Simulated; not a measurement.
# La4Fe2F2O6, a composed functional: a self-consistent calculation at fixed positions

Program: an electronic-structure code (development build), plane waves with its own PAW datasets. The cell is a known structure type with other elements put in, then strained and with its atoms displaced. It was generated, and needn't be a real material.

## Input

Lengths are in Å, energies in eV and positions fractional. Keys for the starting density, mixing and convergence are left out.

```yaml
crystal:
  lattice:
    - [3.868093, -0.002839, -0.140859]
    - [-0.002839, 4.006059, -0.061321]
    - [-0.479974, -0.208947, 13.179004]
  atoms:
    - { symbol: La, position: [0.248366, 0.222857, 0.122006] }
    - { symbol: La, position: [0.725999, 0.713147, 0.871097] }
    - { symbol: La, position: [0.23137, 0.295221, 0.399955] }
    - { symbol: La, position: [0.768809, 0.75134, 0.623468] }
    - { symbol: Fe, position: [0.785301, 0.783783, 0.276277] }
    - { symbol: Fe, position: [0.175494, 0.251733, 0.711615] }
    - { symbol: F, position: [0.711515, 0.739092, 0.064308] }
    - { symbol: F, position: [0.203929, 0.280911, 0.925642] }
    - { symbol: O, position: [0.257173, 0.782088, 0.239289] }
    - { symbol: O, position: [0.746153, 0.2848, 0.240901] }
    - { symbol: O, position: [0.753139, 0.224555, 0.766787] }
    - { symbol: O, position: [0.198314, 0.742168, 0.751609] }
    - { symbol: O, position: [0.760049, 0.750966, 0.413747] }
    - { symbol: O, position: [0.265994, 0.225813, 0.575511] }
kpoints:
  mp_grid: { grid: [5, 5, 2], shift: [0.0, 0.0, 0.0] }
magnetization:
  spin_polarized: false
scf:
  occupations: { method: gaussian, width: 0.077 }
  lower_state_search: "off"
hamiltonian:
  pseudopotentials: { kind: paw }
  xc: { exchange: { b88: 0.54, rpbe: 0.46 }, correlation: pbe }
basis:
  ecutwfc: 420
```

## Result

- Free energy: -39090.4434 eV per cell, -2792.1745 eV per atom (its zero depends on the PAW datasets)
- Energy extrapolated to zero smearing: -39090.4343 eV per cell
- Valence electrons: 126
- k-points at the start of the run: 26
- Spin: not polarised

Electrons near each atom are the smooth valence density's integral over a sphere (radii in Å: La 1.40, Fe 1.40, F 0.96, O 0.95). The spheres may overlap, only waves up to 11 Å⁻¹ are summed, and the values aren't ionic charges.

| Atom | Electrons |
|---|---|
| La 1 | 8.23 |
| La 2 | 8.27 |
| La 3 | 8.23 |
| La 4 | 8.37 |
| Fe 5 | 16.44 |
| Fe 6 | 16.61 |
| F 7 | 6.68 |
| F 8 | 6.69 |
| O 9 | 5.68 |
| O 10 | 5.66 |
| O 11 | 5.72 |
| O 12 | 5.72 |
| O 13 | 5.65 |
| O 14 | 5.67 |

Long-wave Fourier components of the smooth valence density, as its integral over the cell times exp(-iG·r), in electrons:

| h k l | d, Å | Re | Im |
|---|---|---|---|
| 0 0 1 | 13.148 | -3.97 | 1.28 |
| 0 0 2 | 6.574 | -32.5 | -1.67 |
| 0 0 3 | 4.383 | 11.4 | 0.06 |
| 0 1 0 | 4.005 | 0.31 | 0.04 |
| 0 1 -1 | 3.865 | -21.1 | 3.93 |
| 1 0 0 | 3.860 | 10.8 | 1.42 |
| 0 1 1 | 3.798 | 18.3 | -1.77 |
| 1 0 -1 | 3.779 | -20.9 | -3.55 |
| 1 0 1 | 3.633 | 15.0 | 6.97 |
| 0 1 -2 | 3.469 | 4.65 | 1.20 |
| 1 0 -2 | 3.440 | 1.13 | -4.17 |
| 0 1 2 | 3.373 | -11.8 | -5.71 |
| 0 0 4 | 3.287 | 10.5 | 3.68 |
| 1 0 2 | 3.228 | -17.9 | -2.80 |

This state isn't known to be the ground state.
